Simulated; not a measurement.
# NbS2, r2SCAN0: a self-consistent calculation at fixed positions

Program: an electronic-structure code (development build), plane waves with its own PAW datasets. The cell matches entry 1540868 of the Crystallography Open Database, at 0.971 times its volume per atom.

## Input

Lengths are in Å, energies in eV and positions fractional. Keys for the starting density, mixing and convergence are left out.

```yaml
crystal:
  lattice:
    - [1.64002083, 2.80318777, 0.0]
    - [1.64002083, -2.80318777, 0.0]
    - [1.16476141, 0.0, -22.00449417]
  atoms:
    - { symbol: Nb, position: [0.9284, 0.0716, 0.0] }
    - { symbol: S, position: [0.2895, 0.7617, 0.92891] }
    - { symbol: S, position: [0.2383, 0.7105, 0.07109] }
kpoints:
  mp_grid: { grid: [4, 4, 1], shift: [0, 0, 0] }
magnetization:
  spin_polarized: false
scf:
  occupations: { method: fermi_dirac }
hamiltonian:
  pseudopotentials: { kind: paw }
  xc: r2scan0
basis:
  ecutwfc: 500
```

## Result

The hybrid ran on the mesh above. Its free energy and density were then corrected to a 6×6×1 mesh, by adding the change that an r2SCAN run showed between the two meshes.

- Free energy: -6377.2062 eV per cell, -2125.7354 eV per atom (its zero depends on the PAW datasets)
- Valence electrons: 25
- k-points at the start of the run: 7
- Spin: not polarised

Electrons near each atom are the smooth valence density's integral over a sphere (radii in Å: Nb 1.40, S 1.32). The spheres may overlap, only waves up to 11 Å⁻¹ are summed, and the values aren't ionic charges.

| Atom | Electrons |
|---|---|
| Nb 1 | 11.51 |
| S 2 | 5.50 |
| S 3 | 5.50 |

Long-wave Fourier components of the smooth valence density, as the integral over the cell of the density times exp(-iG·r), in electrons:

| h k l | d, Å | Re | Im |
|---|---|---|---|
| 0 0 1 | 22.005 | 23.4 | 0.00 |
| 0 0 2 | 11.002 | 19.3 | 0.00 |
| 0 0 3 | 7.335 | 13.7 | 0.00 |
| 0 0 4 | 5.501 | 8.33 | 0.00 |
| 0 0 5 | 4.401 | 4.24 | 0.00 |
| 0 0 6 | 3.667 | 1.98 | 0.00 |
| 0 0 7 | 3.143 | 1.40 | 0.00 |
| 0 1 0 | 2.828 | 5.26 | 1.94 |
| 1 0 0 | 2.828 | 5.26 | -1.94 |
| 0 1 1 | 2.821 | 5.25 | 1.80 |
| 1 0 1 | 2.821 | 5.25 | -1.80 |
| 1 -1 0 | 2.803 | -0.76 | 5.68 |
| 0 1 -1 | 2.789 | 5.23 | 1.11 |
| 1 0 -1 | 2.789 | 5.23 | -1.11 |

This state isn't known to be the ground state.
